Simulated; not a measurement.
# Sb2Li2Co2O, r2SCAN: a self-consistent calculation at fixed positions

Program: an electronic-structure code (development build), plane waves with its own PAW datasets. The cell is a known structure type with other elements put in, at an estimated volume. It was generated, and needn't be a real material.

## Input

Lengths are in Å, energies in eV and positions fractional. Keys for the starting density, mixing and convergence are left out.

```yaml
crystal:
  lattice:
    - [0.0, 3.84600562, 0.0]
    - [3.84600562, 0.0, 0.0]
    - [1.92300281, 1.92300281, -7.66771203]
  atoms:
    - { symbol: Sb, position: [0.12149, 0.12149, 0.75702] }
    - { symbol: Sb, position: [0.87851, 0.87851, 0.24298] }
    - { symbol: Li, position: [0.3188, 0.3188, 0.3624] }
    - { symbol: Li, position: [0.6812, 0.6812, 0.6376] }
    - { symbol: Co, position: [0.5, 0.0, 0.0] }
    - { symbol: Co, position: [0.0, 0.5, 0.0] }
    - { symbol: O, position: [0.5, 0.5, 0.0] }
kpoints:
  mp_grid: { grid: [5, 5, 3], shift: [0.5, 0.5, 0.0] }
magnetization:
  spin_polarized: true
scf:
  occupations: { method: fermi_dirac }
hamiltonian:
  pseudopotentials: { kind: paw }
  xc: r2scan
total_charge: 2
basis:
  ecutwfc: 500
```

## Result

- Free energy: -24260.1278 eV per cell, -3465.7325 eV per atom (its zero depends on the PAW datasets)
- Energy extrapolated to zero smearing: -24260.0807 eV per cell
- Valence electrons: 74
- k-points at the start of the run: 24
- Spin: collinear
- Total spin moment of the cell: about 2.9 μB

Electrons near each atom are the smooth valence density's integral over a sphere (radii in Å: Sb 1.40, Li 1.40, Co 1.39, O 0.95). The spheres may overlap, only waves up to 11 Å⁻¹ are summed, and the values aren't ionic charges. The spin moments are the program's own, from other spheres that don't overlap.

| Atom | Electrons | Spin moment, μB |
|---|---|---|
| Sb 1 | 12.98 | -0.09 |
| Sb 2 | 12.98 | -0.09 |
| Li 3 | 2.40 | 0.00 |
| Li 4 | 2.40 | 0.00 |
| Co 5 | 16.85 | 1.50 |
| Co 6 | 16.85 | 1.50 |
| O 7 | 5.68 | 0.17 |

Long-wave Fourier components of the smooth valence density, as its integral over the cell times exp(-iG·r), in electrons:

| h k l | d, Å | Re | Im |
|---|---|---|---|
| 0 0 1 | 7.668 | 35.6 | 0.00 |
| 0 0 2 | 3.834 | 11.0 | 0.00 |
| 0 1 0 | 3.731 | 8.36 | 0.00 |
| 0 1 1 | 3.731 | 8.36 | 0.00 |
| 1 0 0 | 3.731 | 8.36 | 0.00 |
| 1 0 1 | 3.731 | 8.36 | 0.00 |
| 0 1 2 | 3.073 | -12.8 | 0.00 |
| 0 1 -1 | 3.073 | -12.8 | 0.00 |
| 1 0 2 | 3.073 | -12.8 | 0.00 |
| 1 0 -1 | 3.073 | -12.8 | 0.00 |
| 1 1 0 | 2.563 | -20.5 | 0.00 |
| 1 1 2 | 2.563 | -20.5 | 0.00 |
| 1 -1 1 | 2.563 | -20.5 | 0.00 |
| 1 -1 -1 | 2.563 | -20.5 | 0.00 |

This state isn't known to be the ground state.
